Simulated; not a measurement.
# B2Ge2In, HSE06 with spin-orbit coupling: a self-consistent calculation at fixed positions

Program: an electronic-structure code (development build), plane waves with its own PAW datasets. The cell is a known structure type with other elements put in, at an estimated volume. It was generated, and needn't be a real material.

## Input

Lengths are in Å, energies in eV and positions fractional. Keys for the starting density, mixing and convergence are left out.

```yaml
crystal:
  lattice:
    - [0.0, 4.120142, 0.0]
    - [4.120142, 0.0, 0.0]
    - [2.060071, 2.060071, -4.997989]
  atoms:
    - { symbol: B, position: [0.75, 0.25, 0.5] }
    - { symbol: B, position: [0.25, 0.75, 0.5] }
    - { symbol: Ge, position: [0.386, 0.386, 0.228] }
    - { symbol: Ge, position: [0.614, 0.614, 0.772] }
    - { symbol: In, position: [0.0, 0.0, 0.0] }
kpoints:
  mp_grid: { grid: [3, 3, 2], shift: [0, 0, 0] }
magnetization:
  noncollinear: true
  spin_orbit: true
scf:
  occupations: { method: fermi_dirac }
hamiltonian:
  pseudopotentials: { kind: paw_fr }
  xc: hse06
basis:
  ecutwfc: 420
```

## Result

The hybrid ran on the mesh above. Its free energy and density were then corrected to a 5×5×4 mesh, by adding the change that a PBE run showed between the two meshes.

- Free energy: -14496.1267 eV per cell, -2899.2253 eV per atom (its zero depends on the PAW datasets)
- Valence electrons: 47
- k-points at the start of the run: 8
- Spin: spinor wavefunctions, with every site's spin moment under 0.01 μB

Electrons near each atom are the smooth valence density's integral over a sphere (radii in Å: B 1.15, Ge 1.40, In 1.40). The spheres may overlap, only waves up to 11 Å⁻¹ are summed, and the values aren't ionic charges.

| Atom | Electrons |
|---|---|
| B 1 | 2.23 |
| B 2 | 2.23 |
| Ge 3 | 13.00 |
| Ge 4 | 13.00 |
| In 5 | 11.41 |

Long-wave Fourier components of the smooth valence density, as its integral over the cell times exp(-iG·r), in electrons:

| h k l | d, Å | Re | Im |
|---|---|---|---|
| 0 0 1 | 4.998 | 9.18 | 0.00 |
| 0 1 0 | 3.809 | -7.38 | 0.00 |
| 0 1 1 | 3.809 | -7.38 | 0.00 |
| 1 0 0 | 3.809 | -7.38 | 0.00 |
| 1 0 1 | 3.809 | -7.38 | 0.00 |
| 1 1 1 | 2.913 | 23.8 | 0.00 |
| 1 -1 0 | 2.913 | 23.9 | 0.00 |
| 0 1 2 | 2.591 | 16.2 | 0.00 |
| 0 1 -1 | 2.591 | 16.2 | 0.00 |
| 1 0 2 | 2.591 | 16.2 | 0.00 |
| 1 0 -1 | 2.591 | 16.2 | 0.00 |
| 1 1 0 | 2.517 | 10.5 | 0.00 |
| 1 1 2 | 2.517 | 10.5 | 0.00 |
| 1 -1 1 | 2.517 | 10.5 | 0.00 |

This state isn't known to be the ground state.
